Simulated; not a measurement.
# Pb4O4H2I2, PBEsol: a self-consistent calculation at fixed positions

Program: an electronic-structure code (development build), plane waves with its own PAW datasets. The cell matches entry 9017630 of the Crystallography Open Database, at 1.004 times its volume per atom.

## Input

Lengths are in Å, energies in eV and positions fractional. Keys for the starting density, mixing and convergence are left out.

```yaml
crystal:
  lattice:
    - [0.0, 4.103294, 0.0]
    - [6.865193, -2.051647, 0.0]
    - [3.383087, 0.0, -8.981521]
  atoms:
    - { symbol: Pb, position: [0.65087, 0.30174, 0.46014] }
    - { symbol: Pb, position: [0.34913, 0.69826, 0.53986] }
    - { symbol: Pb, position: [0.66367, 0.32734, 0.85829] }
    - { symbol: Pb, position: [0.33633, 0.67266, 0.14171] }
    - { symbol: O, position: [0.7482, 0.4964, 0.612] }
    - { symbol: O, position: [0.2518, 0.5036, 0.388] }
    - { symbol: O, position: [0.7387, 0.4774, 0.172] }
    - { symbol: O, position: [0.2613, 0.5226, 0.828] }
    - { symbol: H, position: [0.6907, 0.3814, 0.1164] }
    - { symbol: H, position: [0.3093, 0.6186, 0.8836] }
    - { symbol: I, position: [0.49248, 0.98496, 0.7671] }
    - { symbol: I, position: [0.50752, 0.01504, 0.2329] }
kpoints:
  mp_grid: { grid: [5, 3, 2], shift: [0.5, 0.0, 0.0] }
magnetization:
  spin_polarized: false
scf:
  occupations: { method: fermi_dirac }
  lower_state_search: "off"
hamiltonian:
  pseudopotentials: { kind: paw }
  xc: pbesol
basis:
  ecutwfc: 420
```

## Result

- Free energy: -64158.1362 eV per cell, -5346.5114 eV per atom (its zero depends on the PAW datasets)
- Energy extrapolated to zero smearing: -64158.1358 eV per cell
- Valence electrons: 116
- k-points at the start of the run: 16
- Spin: not polarised

Electrons near each atom are the smooth valence density's integral over a sphere (radii in Å: Pb 1.40, O 0.95, H 0.66, I 1.40). The spheres may overlap, only waves up to 11 Å⁻¹ are summed, and the values aren't ionic charges.

| Atom | Electrons |
|---|---|
| Pb 1 | 11.95 |
| Pb 2 | 11.95 |
| Pb 3 | 12.03 |
| Pb 4 | 12.03 |
| O 5 | 5.60 |
| O 6 | 5.60 |
| O 7 | 5.78 |
| O 8 | 5.78 |
| H 9 | 1.02 |
| H 10 | 1.02 |
| I 11 | 15.21 |
| I 12 | 15.21 |

Long-wave Fourier components of the smooth valence density, as its integral over the cell times exp(-iG·r), in electrons:

| h k l | d, Å | Re | Im |
|---|---|---|---|
| 0 0 1 | 8.982 | -7.35 | 0.00 |
| 0 1 0 | 6.425 | -12.8 | 0.00 |
| 0 1 1 | 6.401 | 11.8 | 0.00 |
| 0 1 -1 | 4.525 | 0.69 | 0.00 |
| 0 1 2 | 4.500 | -1.50 | 0.00 |
| 0 0 2 | 4.491 | -16.2 | 0.00 |
| 1 0 0 | 3.909 | -46.6 | 0.00 |
| 1 -1 0 | 3.909 | -46.6 | 0.00 |
| 1 0 1 | 3.734 | -2.97 | 0.00 |
| 1 -1 -1 | 3.734 | -2.97 | 0.00 |
| 1 0 -1 | 3.451 | 4.98 | 0.00 |
| 1 -1 1 | 3.451 | 4.98 | 0.00 |
| 0 2 1 | 3.433 | -3.03 | 0.00 |
| 0 2 0 | 3.212 | 17.8 | 0.00 |

This state isn't known to be the ground state.
